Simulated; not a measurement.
# TbSi2Mn2, PBE: a self-consistent calculation at fixed positions

Program: an electronic-structure code (development build), plane waves with its own PAW datasets. The cell is a known structure type with other elements put in, then strained and with its atoms displaced. It was generated, and needn't be a real material.

## Input

Lengths are in Å, energies in eV and positions fractional. Keys for the starting density, mixing and convergence are left out.

```yaml
crystal:
  lattice:
    - [0.000102, 4.255592, -0.04015]
    - [3.968247, 0.000102, -0.025986]
    - [2.01808, 2.180233, -5.367475]
  atoms:
    - { symbol: Tb, position: [0.971563, 0.956884, 0.008173] }
    - { symbol: Si, position: [0.38401, 0.28741, 0.243704] }
    - { symbol: Si, position: [0.691042, 0.562432, 0.798807] }
    - { symbol: Mn, position: [0.769948, 0.272096, 0.48037] }
    - { symbol: Mn, position: [0.152744, 0.754912, 0.549344] }
kpoints:
  mp_grid: { grid: [5, 5, 4], shift: [0.5, 0.0, 0.5] }
magnetization:
  spin_polarized: false
scf:
  occupations: { method: fermi_dirac }
  lower_state_search: "off"
hamiltonian:
  pseudopotentials: { kind: paw }
  xc: pbe
basis:
  ecutwfc: 420
```

## Result

- Free energy: -19007.1080 eV per cell, -3801.4216 eV per atom (its zero depends on the PAW datasets)
- Energy extrapolated to zero smearing: -19006.6204 eV per cell
- Valence electrons: 57
- k-points at the start of the run: 50
- Spin: not polarised

Electrons near each atom are the smooth valence density's integral over a sphere (radii in Å: Tb 1.40, Si 1.40, Mn 1.40). The spheres may overlap, only waves up to 11 Å⁻¹ are summed, and the values aren't ionic charges.

| Atom | Electrons |
|---|---|
| Tb 1 | 16.88 |
| Si 2 | 3.58 |
| Si 3 | 4.02 |
| Mn 4 | 14.40 |
| Mn 5 | 14.88 |

Long-wave Fourier components of the smooth valence density, as its integral over the cell times exp(-iG·r), in electrons:

| h k l | d, Å | Re | Im |
|---|---|---|---|
| 0 0 1 | 5.333 | -9.01 | 1.49 |
| 1 0 1 | 3.979 | 6.87 | 2.61 |
| 1 0 0 | 3.926 | 20.0 | 5.10 |
| 0 1 1 | 3.735 | 6.46 | 2.54 |
| 0 1 0 | 3.703 | 9.64 | 2.70 |
| 1 -1 0 | 2.902 | -5.63 | -8.68 |
| 1 1 1 | 2.902 | -7.73 | 3.26 |
| 1 0 2 | 2.755 | 9.92 | 0.50 |
| 1 0 -1 | 2.703 | 1.34 | -1.31 |
| 0 0 2 | 2.667 | 26.1 | -3.95 |
| 0 1 2 | 2.665 | 17.8 | 0.00 |
| 0 1 -1 | 2.631 | 15.7 | 3.86 |
| 1 1 2 | 2.573 | 29.0 | 2.90 |
| 1 -1 1 | 2.553 | 28.2 | 2.69 |

This state isn't known to be the ground state.
